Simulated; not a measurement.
# Se4Ga2, a composed functional: a self-consistent calculation at fixed positions

Program: an electronic-structure code (development build), plane waves with its own PAW datasets. The cell is a crystal's, with a point defect. It was generated, and needn't be a real material.

## Input

Lengths are in Å, energies in eV and positions fractional. Keys for the starting density, mixing and convergence are left out.

```yaml
crystal:
  lattice:
    - [0.013507, 5.911054, 0.109308]
    - [5.787433, 0.013507, 0.043838]
    - [2.859517, 2.860167, -5.178581]
  atoms:
    - { symbol: Se, position: [0.402924, 0.400499, 0.720796] }
    - { symbol: Se, position: [0.638993, 0.127028, 0.252852] }
    - { symbol: Se, position: [0.909093, 0.922161, 0.685883] }
    - { symbol: Se, position: [0.150592, 0.562678, 0.294775] }
    - { symbol: Ga, position: [0.732466, 0.241495, 0.462348] }
    - { symbol: Ga, position: [0.501999, 0.500199, 0.000825] }
kpoints:
  mp_grid: { grid: [2, 2, 2], shift: [0, 0, 0] }
magnetization:
  spin_polarized: false
scf:
  occupations: { method: gaussian, width: 0.1265 }
hamiltonian:
  pseudopotentials: { kind: paw }
  xc:
    exchange: pbe
    correlation: pbe
    exx: [{ coeff: 0.315, omega: 0.467 }, { coeff: 0.123 }]
basis:
  ecutwfc: 420
```

## Result

The hybrid ran on the mesh above. Its free energy and density were then corrected to a 4×4×4 mesh, by adding the change that a PBE run showed between the two meshes.

- Free energy: -29450.0969 eV per cell, -4908.3495 eV per atom (its zero depends on the PAW datasets)
- Valence electrons: 90
- k-points at the start of the run: 8
- Spin: not polarised

Electrons near each atom are the smooth valence density's integral over a sphere (radii in Å: Se 1.40, Ga 1.40). The spheres may overlap, only waves up to 11 Å⁻¹ are summed, and the values aren't ionic charges.

| Atom | Electrons |
|---|---|
| Se 1 | 14.89 |
| Se 2 | 15.27 |
| Se 3 | 14.83 |
| Se 4 | 14.85 |
| Ga 5 | 12.55 |
| Ga 6 | 12.02 |

Long-wave Fourier components of the smooth valence density, as its integral over the cell times exp(-iG·r), in electrons:

| h k l | d, Å | Re | Im |
|---|---|---|---|
| 0 0 1 | 5.252 | -11.8 | -3.47 |
| 1 0 0 | 5.235 | -12.9 | 10.2 |
| 0 1 0 | 5.101 | -12.5 | -17.3 |
| 1 0 1 | 5.068 | -11.0 | -8.09 |
| 0 1 1 | 5.036 | -16.4 | 11.0 |
| 1 1 1 | 4.143 | 0.89 | -3.12 |
| 1 -1 0 | 4.125 | 1.92 | 7.84 |
| 1 1 0 | 3.313 | 26.9 | 45.1 |
| 1 -1 -1 | 3.269 | 9.16 | -46.2 |
| 1 -1 1 | 3.220 | 20.6 | 42.7 |
| 1 1 2 | 3.195 | 15.2 | -38.6 |
| 1 0 -1 | 3.063 | -14.4 | -8.33 |
| 0 1 -1 | 3.016 | -4.62 | 4.70 |
| 0 1 2 | 2.976 | -2.41 | -9.57 |

This state isn't known to be the ground state.
